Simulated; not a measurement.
# Li2W2O4, r2SCAN +U: a self-consistent calculation at fixed positions

Program: an electronic-structure code (development build), plane waves with its own PAW datasets. The cell is a known structure type with other elements put in, at an estimated volume. It was generated, and needn't be a real material.

## Input

Lengths are in Å, energies in eV and positions fractional. Keys for the starting density, mixing and convergence are left out.

```yaml
crystal:
  lattice:
    - [0.0, 4.18437224, 0.0]
    - [4.18437224, 0.0, 0.0]
    - [2.09218612, 2.09218612, -4.82812212]
  atoms:
    - { symbol: Li, position: [0.5, 0.5, 0.0] }
    - { symbol: Li, position: [0.25, 0.75, 0.5] }
    - { symbol: W, position: [0.0, 0.0, 0.0] }
    - { symbol: W, position: [0.75, 0.25, 0.5] }
    - { symbol: O, position: [0.2234, 0.2234, 0.5532] }
    - { symbol: O, position: [0.9734, 0.4734, 0.0532] }
    - { symbol: O, position: [0.5266, 0.0266, 0.9468] }
    - { symbol: O, position: [0.7766, 0.7766, 0.4468] }
  symmetry: { detect: false, time_reversal: true }
kpoints:
  mp_grid: { grid: [5, 5, 4], shift: [0.0, 0.0, 0.5] }
magnetization:
  spin_polarized: true
scf:
  occupations: { method: fermi_dirac }
  lower_state_search: "off"
hamiltonian:
  pseudopotentials: { kind: paw }
  xc: r2scan
  hubbard:
    projectors: all-electron-ortho-atomic
    sites: [{ species: W, l: d, u_eff: 2.84 }]
basis:
  ecutwfc: 500
```

## Result

- Free energy: -23477.2256 eV per cell, -2934.6532 eV per atom (its zero depends on the PAW datasets)
- Energy extrapolated to zero smearing: -23477.2256 eV per cell
- Valence electrons: 58
- k-points at the start of the run: 50
- Spin: collinear
- Total spin moment of the cell: about 0.0 μB

Electrons near each atom are the smooth valence density's integral over a sphere (radii in Å: Li 1.40, W 1.40, O 0.95). The spheres may overlap, only waves up to 11 Å⁻¹ are summed, and the values aren't ionic charges. The spin moments are the program's own, from other spheres that don't overlap.

| Atom | Electrons | Spin moment, μB |
|---|---|---|
| Li 1 | 3.15 | 0.00 |
| Li 2 | 3.15 | 0.00 |
| W 3 | 12.60 | -1.46 |
| W 4 | 12.60 | 1.46 |
| O 5 | 5.82 | 0.06 |
| O 6 | 5.82 | -0.06 |
| O 7 | 5.82 | -0.06 |
| O 8 | 5.82 | 0.06 |

Long-wave Fourier components of the smooth valence density, as its integral over the cell times exp(-iG·r), in electrons:

| h k l | d, Å | Re | Im |
|---|---|---|---|
| 0 1 0 | 3.839 | 8.74 | -8.74 |
| 0 1 1 | 3.839 | 8.74 | 8.74 |
| 1 0 0 | 3.839 | 8.74 | 8.74 |
| 1 0 1 | 3.839 | 8.74 | -8.74 |
| 0 1 2 | 2.551 | 0.44 | -0.44 |
| 0 1 -1 | 2.551 | 0.44 | 0.44 |
| 1 0 2 | 2.551 | 0.44 | 0.44 |
| 1 0 -1 | 2.551 | 0.44 | -0.44 |
| 1 1 0 | 2.523 | 0.26 | 0.00 |
| 1 1 2 | 2.523 | 0.26 | 0.00 |
| 1 -1 1 | 2.523 | 0.26 | 0.00 |
| 1 -1 -1 | 2.523 | 0.26 | 0.00 |
| 0 0 2 | 2.414 | 26.6 | 0.00 |
| 0 2 1 | 2.092 | 24.7 | 0.00 |

This state isn't known to be the ground state.
